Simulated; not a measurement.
# Sb4Yb2Mg4, PBE: a self-consistent calculation at fixed positions

Program: an electronic-structure code (development build), plane waves with its own PAW datasets. The cell matches entry 7222677 of the Crystallography Open Database, at 0.963 times its volume per atom.

## Input

Lengths are in Å, energies in eV and positions fractional. Keys for the starting density, mixing and convergence are left out.

```yaml
crystal:
  lattice:
    - [2.29610336, 3.97696953, 0.0]
    - [6.88831008, -3.97696953, 0.0]
    - [0.0, 0.0, 7.44628788]
  atoms:
    - { symbol: Sb, position: [0.0, 0.6667, 0.24529] }
    - { symbol: Sb, position: [0.5, 0.1667, 0.24529] }
    - { symbol: Sb, position: [0.0, 0.3333, 0.75471] }
    - { symbol: Sb, position: [0.5, 0.8333, 0.75471] }
    - { symbol: Yb, position: [0.0, 0.0, 0.0] }
    - { symbol: Yb, position: [0.5, 0.5, 0.0] }
    - { symbol: Mg, position: [0.0, 0.6667, 0.6317] }
    - { symbol: Mg, position: [0.5, 0.1667, 0.6317] }
    - { symbol: Mg, position: [0.0, 0.3333, 0.3683] }
    - { symbol: Mg, position: [0.5, 0.8333, 0.3683] }
kpoints:
  mp_grid: { grid: [4, 3, 3], shift: [0.0, 0.5, 0.0] }
magnetization:
  spin_polarized: true
scf:
  occupations: { method: fermi_dirac }
hamiltonian:
  pseudopotentials: { kind: paw }
  xc: pbe
basis:
  ecutwfc: 420
```

## Result

- Free energy: -61229.9216 eV per cell, -6122.9922 eV per atom (its zero depends on the PAW datasets)
- Energy extrapolated to zero smearing: -61229.8399 eV per cell
- Valence electrons: 148
- k-points at the start of the run: 15
- Spin: collinear, with every site's spin moment under 0.01 μB

Electrons near each atom are the smooth valence density's integral over a sphere (radii in Å: Sb 1.40, Yb 1.40, Mg 1.40). The spheres may overlap, only waves up to 11 Å⁻¹ are summed, and the values aren't ionic charges.

| Atom | Electrons |
|---|---|
| Sb 1 | 13.31 |
| Sb 2 | 13.31 |
| Sb 3 | 13.31 |
| Sb 4 | 13.31 |
| Yb 5 | 22.01 |
| Yb 6 | 22.01 |
| Mg 7 | 8.96 |
| Mg 8 | 8.96 |
| Mg 9 | 8.96 |
| Mg 10 | 8.96 |

Long-wave Fourier components of the smooth valence density, as its integral over the cell times exp(-iG·r), in electrons:

| h k l | d, Å | Re | Im |
|---|---|---|---|
| 0 0 1 | 7.446 | 21.0 | 0.00 |
| 1 1 0 | 3.977 | 0.06 | 0.00 |
| 1 -1 0 | 3.977 | 0.06 | 0.00 |
| 0 0 2 | 3.723 | -7.84 | 0.00 |
| 1 1 1 | 3.508 | 61.0 | 0.00 |
| 1 1 -1 | 3.508 | 29.6 | 0.00 |
| 1 -1 1 | 3.508 | 29.6 | 0.00 |
| 1 -1 -1 | 3.508 | 61.0 | 0.00 |
| 0 2 1 | 3.508 | 29.7 | 0.00 |
| 0 2 -1 | 3.508 | 61.0 | 0.00 |
| 1 1 2 | 2.718 | 73.3 | 0.00 |
| 1 1 -2 | 2.718 | 23.4 | 0.00 |
| 1 -1 2 | 2.718 | 23.4 | 0.00 |
| 1 -1 -2 | 2.718 | 73.3 | 0.00 |

This state isn't known to be the ground state.
